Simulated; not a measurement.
# La2Sr2Bi4, a composed functional: a self-consistent calculation at fixed positions

Program: an electronic-structure code (development build), plane waves with its own PAW datasets. The cell is a known structure type with other elements put in, at an estimated volume. It was generated, and needn't be a real material.

## Input

Lengths are in Å, energies in eV and positions fractional. Keys for the starting density, mixing and convergence are left out.

```yaml
crystal:
  lattice:
    - [0.0, 4.812772, 0.0]
    - [4.812772, 0.0, 0.0]
    - [2.406386, 2.406386, -12.152775]
  atoms:
    - { symbol: La, position: [0.75, 0.25, 0.5] }
    - { symbol: La, position: [0.25, 0.75, 0.5] }
    - { symbol: Sr, position: [0.1143, 0.1143, 0.7714] }
    - { symbol: Sr, position: [0.8857, 0.8857, 0.2286] }
    - { symbol: Bi, position: [0.3265, 0.3265, 0.347] }
    - { symbol: Bi, position: [0.6735, 0.6735, 0.653] }
    - { symbol: Bi, position: [0.5, 0.0, 0.0] }
    - { symbol: Bi, position: [0.0, 0.5, 0.0] }
kpoints:
  mp_grid: { grid: [4, 4, 2], shift: [0.5, 0.5, 0.5] }
magnetization:
  spin_polarized: false
scf:
  occupations: { method: fermi_dirac, width: 0.0492 }
  lower_state_search: "off"
hamiltonian:
  pseudopotentials: { kind: paw }
  xc: { exchange: pbe, correlation: pbe }
basis:
  ecutwfc: 420
```

## Result

- Free energy: -69178.2914 eV per cell, -8647.2864 eV per atom (its zero depends on the PAW datasets)
- Energy extrapolated to zero smearing: -69178.2631 eV per cell
- Valence electrons: 102
- k-points at the start of the run: 10
- Spin: not polarised

Electrons near each atom are the smooth valence density's integral over a sphere (radii in Å: La 1.40, Sr 1.40, Bi 1.40). The spheres may overlap, only waves up to 11 Å⁻¹ are summed, and the values aren't ionic charges.

| Atom | Electrons |
|---|---|
| La 1 | 8.47 |
| La 2 | 8.47 |
| Sr 3 | 7.98 |
| Sr 4 | 7.98 |
| Bi 5 | 13.13 |
| Bi 6 | 13.13 |
| Bi 7 | 12.78 |
| Bi 8 | 12.78 |

Long-wave Fourier components of the smooth valence density, as its integral over the cell times exp(-iG·r), in electrons:

| h k l | d, Å | Re | Im |
|---|---|---|---|
| 0 0 1 | 12.153 | -5.68 | 0.00 |
| 0 0 2 | 6.076 | 18.0 | 0.00 |
| 0 1 0 | 4.721 | -0.25 | 0.00 |
| 0 1 1 | 4.721 | -0.25 | 0.00 |
| 1 0 0 | 4.721 | -0.25 | 0.00 |
| 1 0 1 | 4.721 | -0.25 | 0.00 |
| 0 1 2 | 4.138 | 14.0 | 0.00 |
| 0 1 -1 | 4.138 | 14.0 | 0.00 |
| 1 0 2 | 4.138 | 14.0 | 0.00 |
| 1 0 -1 | 4.138 | 14.0 | 0.00 |
| 0 0 3 | 4.051 | 23.4 | 0.00 |
| 0 1 3 | 3.420 | -21.7 | 0.00 |
| 0 1 -2 | 3.420 | -21.7 | 0.00 |
| 1 0 3 | 3.420 | -21.7 | 0.00 |

This state isn't known to be the ground state.
